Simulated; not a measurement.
# K4Cu2Sb2, r2SCAN: a self-consistent calculation at fixed positions

Program: an electronic-structure code (development build), plane waves with its own PAW datasets. The cell is a known structure type with other elements put in, at an estimated volume. It was generated, and needn't be a real material.

## Input

Lengths are in Å, energies in eV and positions fractional. Keys for the starting density, mixing and convergence are left out.

```yaml
crystal:
  lattice:
    - [5.182624, 4.115321, 0.0]
    - [5.182624, -4.115321, 0.0]
    - [0.0, 0.0, -6.235035]
  atoms:
    - { symbol: K, position: [0.6822, 0.9744, 0.76] }
    - { symbol: K, position: [0.3178, 0.0256, 0.26] }
    - { symbol: K, position: [0.9744, 0.6822, 0.24] }
    - { symbol: K, position: [0.0256, 0.3178, 0.74] }
    - { symbol: Cu, position: [0.5023, 0.5023, 0.0] }
    - { symbol: Cu, position: [0.4977, 0.4977, 0.5] }
    - { symbol: Sb, position: [0.237, 0.763, 0.75] }
    - { symbol: Sb, position: [0.763, 0.237, 0.25] }
kpoints:
  mp_grid: { grid: [3, 3, 3], shift: [0.5, 0.5, 0.5] }
magnetization:
  spin_polarized: false
scf:
  occupations: { method: fermi_dirac, width: 0.0699 }
  lower_state_search: "off"
hamiltonian:
  pseudopotentials: { kind: paw }
  xc: r2scan
basis:
  ecutwfc: 500
```

## Result

- Free energy: -32433.6377 eV per cell, -4054.2047 eV per atom (its zero depends on the PAW datasets)
- Energy extrapolated to zero smearing: -32433.6377 eV per cell
- Valence electrons: 104
- k-points at the start of the run: 8
- Spin: not polarised

Electrons near each atom are the smooth valence density's integral over a sphere (radii in Å: K 1.40, Cu 1.40, Sb 1.40). The spheres may overlap, only waves up to 11 Å⁻¹ are summed, and the values aren't ionic charges.

| Atom | Electrons |
|---|---|
| K 1 | 7.83 |
| K 2 | 7.83 |
| K 3 | 7.83 |
| K 4 | 7.83 |
| Cu 5 | 18.26 |
| Cu 6 | 18.26 |
| Sb 7 | 13.17 |
| Sb 8 | 13.17 |

Long-wave Fourier components of the smooth valence density, as the integral over the cell of the density times exp(-iG·r), in electrons:

| h k l | d, Å | Re | Im |
|---|---|---|---|
| 0 1 0 | 6.446 | -24.8 | 0.00 |
| 1 0 0 | 6.446 | -24.8 | 0.00 |
| 1 1 0 | 5.183 | 43.8 | 0.00 |
| 0 1 1 | 4.481 | -13.5 | 1.37 |
| 0 1 -1 | 4.481 | 13.5 | 1.37 |
| 1 0 1 | 4.481 | 13.5 | 1.37 |
| 1 0 -1 | 4.481 | -13.5 | 1.37 |
| 1 -1 0 | 4.115 | 3.88 | 0.00 |
| 1 1 1 | 3.986 | 0.00 | 0.36 |
| 1 1 -1 | 3.986 | 0.00 | 0.36 |
| 1 -1 1 | 3.435 | -18.4 | 0.00 |
| 1 -1 -1 | 3.435 | 18.4 | 0.00 |
| 0 2 0 | 3.223 | 14.7 | 0.00 |
| 2 0 0 | 3.223 | 14.7 | 0.00 |

This state isn't known to be the ground state.
